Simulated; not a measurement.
# LiGe, r2SCAN: a self-consistent calculation at fixed positions

Program: an electronic-structure code (development build), plane waves with its own PAW datasets. The cell is a known structure type with other elements put in, then strained and with its atoms displaced. It was generated, and needn't be a real material.

## Input

Lengths are in Å, energies in eV and positions fractional. Keys for the starting density, mixing and convergence are left out.

```yaml
crystal:
  lattice:
    - [0.008338, 2.497734, 2.554047]
    - [2.431614, 0.057289, 2.505097]
    - [2.463651, 2.48082, 0.025252]
  atoms:
    - { symbol: Li, position: [0.992838, 0.985194, 0.988365] }
    - { symbol: Ge, position: [0.483942, 0.495459, 0.557433] }
kpoints:
  mp_grid: { grid: [6, 6, 6], shift: [0.5, 0.0, 0.0] }
magnetization:
  spin_polarized: false
scf:
  occupations: { method: fermi_dirac }
  lower_state_search: "off"
hamiltonian:
  pseudopotentials: { kind: paw }
  xc: r2scan
basis:
  ecutwfc: 500
```

## Result

- Free energy: -4507.2032 eV per cell, -2253.6016 eV per atom (its zero depends on the PAW datasets)
- Energy extrapolated to zero smearing: -4507.1894 eV per cell
- Valence electrons: 17
- k-points at the start of the run: 108
- Spin: not polarised

Electrons near each atom are the smooth valence density's integral over a sphere (radii in Å: Li 1.40, Ge 1.40). The spheres may overlap, only waves up to 11 Å⁻¹ are summed, and the values aren't ionic charges.

| Atom | Electrons |
|---|---|
| Li 1 | 3.30 |
| Ge 2 | 12.76 |

Long-wave Fourier components of the smooth valence density, as the integral over the cell of the density times exp(-iG·r), in electrons:

| h k l | d, Å | Re | Im |
|---|---|---|---|
| 1 1 1 | 2.890 | -7.39 | 2.57 |
| 1 0 0 | 2.876 | -7.53 | -0.87 |
| 0 0 1 | 2.852 | -6.94 | 3.46 |
| 0 1 0 | 2.803 | -7.47 | -0.09 |
| 1 1 0 | 2.516 | 10.2 | 1.34 |
| 1 0 1 | 2.460 | 9.80 | -1.99 |
| 0 1 1 | 2.443 | 9.54 | -2.48 |
| 2 1 1 | 1.786 | 7.91 | -0.52 |
| 1 0 -1 | 1.762 | 7.24 | 2.89 |
| 1 1 2 | 1.748 | 6.71 | -3.26 |
| 1 2 1 | 1.744 | 7.68 | -0.91 |
| 0 1 -1 | 1.733 | 7.36 | 2.49 |
| 1 -1 0 | 1.719 | 7.75 | 0.40 |
| 2 1 0 | 1.524 | -4.34 | -1.08 |

This state isn't known to be the ground state.
